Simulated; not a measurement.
# SrVO3, a composed functional: a self-consistent calculation at fixed positions

Program: an electronic-structure code (development build), plane waves with its own PAW datasets. The cell is a known structure type with other elements put in, at an estimated volume. It was generated, and needn't be a real material.

## Input

Lengths are in Å, energies in eV and positions fractional. Keys for the starting density, mixing and convergence are left out.

```yaml
crystal:
  lattice:
    - [3.992455, 0.0, 0.0]
    - [0.0, 3.992455, 0.0]
    - [0.0, 0.0, 3.992455]
  atoms:
    - { symbol: Sr, position: [0.0, 0.0, 0.0] }
    - { symbol: V, position: [0.5, 0.5, 0.5], spin: 2.0 }
    - { symbol: O, position: [0.5, 0.5, 0.0] }
    - { symbol: O, position: [0.0, 0.5, 0.5] }
    - { symbol: O, position: [0.5, 0.0, 0.5] }
kpoints:
  mp_grid: { grid: [5, 5, 5], shift: [0, 0, 0] }
magnetization:
  spin_polarized: true
scf:
  occupations: { method: methfessel_paxton, width: 0.0845 }
hamiltonian:
  pseudopotentials: { kind: paw }
  xc:
    exchange: hjs_pbesol
    correlation: pbesol
    exx: { coeff: 0.324, omega: 0.273 }
basis:
  ecutwfc: 420
```

## Result

- Free energy: -8103.8610 eV per cell, -1620.7722 eV per atom (its zero depends on the PAW datasets)
- Energy extrapolated to zero smearing: -8103.8610 eV per cell
- Valence electrons: 41
- k-points at the start of the run: 10
- Spin: collinear
- Total spin moment of the cell: about 1.0 μB

Electrons near each atom are the smooth valence density's integral over a sphere (radii in Å: Sr 1.40, V 1.40, O 0.95). The spheres may overlap, only waves up to 11 Å⁻¹ are summed, and the values aren't ionic charges. The spin moments are the program's own, from other spheres that don't overlap.

| Atom | Electrons | Spin moment, μB |
|---|---|---|
| Sr 1 | 7.98 | 0.00 |
| V 2 | 12.68 | 0.85 |
| O 3 | 5.70 | -0.01 |
| O 4 | 5.70 | -0.01 |
| O 5 | 5.70 | -0.01 |

Long-wave Fourier components of the smooth valence density, as its integral over the cell times exp(-iG·r), in electrons:

| h k l | d, Å | Re | Im |
|---|---|---|---|
| 0 0 1 | 3.993 | -8.63 | 0.00 |
| 0 1 0 | 3.993 | -8.63 | 0.00 |
| 1 0 0 | 3.993 | -8.63 | 0.00 |
| 0 1 1 | 2.823 | 7.67 | 0.00 |
| 0 1 -1 | 2.823 | 7.57 | 0.00 |
| 1 0 1 | 2.823 | 7.57 | 0.00 |
| 1 0 -1 | 2.823 | 7.67 | 0.00 |
| 1 1 0 | 2.823 | 7.67 | 0.00 |
| 1 -1 0 | 2.823 | 7.57 | 0.00 |
| 1 1 1 | 2.305 | 7.46 | 0.00 |
| 1 1 -1 | 2.305 | 7.46 | 0.00 |
| 1 -1 1 | 2.305 | 7.56 | 0.00 |
| 1 -1 -1 | 2.305 | 7.46 | 0.00 |
| 0 0 2 | 1.996 | 16.9 | 0.00 |

This state isn't known to be the ground state.
